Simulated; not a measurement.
# Ru2Si2La2, a composed functional: a self-consistent calculation at fixed positions

Program: an electronic-structure code (development build), plane waves with its own PAW datasets. The cell is a known structure type with other elements put in, at an estimated volume. It was generated, and needn't be a real material.

## Input

Lengths are in Å, energies in eV and positions fractional. Keys for the starting density, mixing and convergence are left out.

```yaml
crystal:
  lattice:
    - [4.229235, 0.0, 0.0]
    - [0.0, 4.229235, 0.0]
    - [0.0, 0.0, 6.674753]
  atoms:
    - { symbol: Ru, position: [0.75, 0.25, 0.0] }
    - { symbol: Ru, position: [0.25, 0.75, 0.0] }
    - { symbol: Si, position: [0.25, 0.25, 0.175] }
    - { symbol: Si, position: [0.75, 0.75, 0.825] }
    - { symbol: La, position: [0.25, 0.25, 0.679] }
    - { symbol: La, position: [0.75, 0.75, 0.321] }
kpoints:
  mp_grid: { grid: [4, 4, 3], shift: [0.5, 0.5, 0.0] }
magnetization:
  spin_polarized: false
scf:
  occupations: { method: gaussian, width: 0.0813 }
  lower_state_search: "off"
hamiltonian:
  pseudopotentials: { kind: paw }
  xc:
    exchange: { pbe: { weight: 1.0, kappa: 0.779, mu: 0.1898 } }
    correlation: lyp
basis:
  ecutwfc: 420
```

## Result

- Free energy: -25403.5934 eV per cell, -4233.9322 eV per atom (its zero depends on the PAW datasets)
- Energy extrapolated to zero smearing: -25403.5865 eV per cell
- Valence electrons: 62
- k-points at the start of the run: 6
- Spin: not polarised

Electrons near each atom are the smooth valence density's integral over a sphere (radii in Å: Ru 1.40, Si 1.40, La 1.40). The spheres may overlap, only waves up to 11 Å⁻¹ are summed, and the values aren't ionic charges.

| Atom | Electrons |
|---|---|
| Ru 1 | 15.54 |
| Ru 2 | 15.54 |
| Si 3 | 3.89 |
| Si 4 | 3.89 |
| La 5 | 8.37 |
| La 6 | 8.37 |

Long-wave Fourier components of the smooth valence density, as its integral over the cell times exp(-iG·r), in electrons:

| h k l | d, Å | Re | Im |
|---|---|---|---|
| 0 0 1 | 6.675 | 24.2 | 0.00 |
| 0 1 1 | 3.572 | 6.44 | 0.00 |
| 0 1 -1 | 3.572 | -6.44 | 0.00 |
| 1 0 1 | 3.572 | 6.44 | 0.00 |
| 1 0 -1 | 3.572 | -6.44 | 0.00 |
| 0 0 2 | 3.337 | 13.2 | 0.00 |
| 1 1 0 | 2.990 | 9.11 | 0.00 |
| 1 -1 0 | 2.990 | -9.11 | 0.00 |
| 1 1 1 | 2.729 | 19.9 | 0.00 |
| 1 1 -1 | 2.729 | 19.9 | 0.00 |
| 1 -1 1 | 2.729 | -19.9 | 0.00 |
| 1 -1 -1 | 2.729 | -19.9 | 0.00 |
| 0 1 2 | 2.620 | -5.84 | 0.00 |
| 0 1 -2 | 2.620 | 5.84 | 0.00 |

This state isn't known to be the ground state.
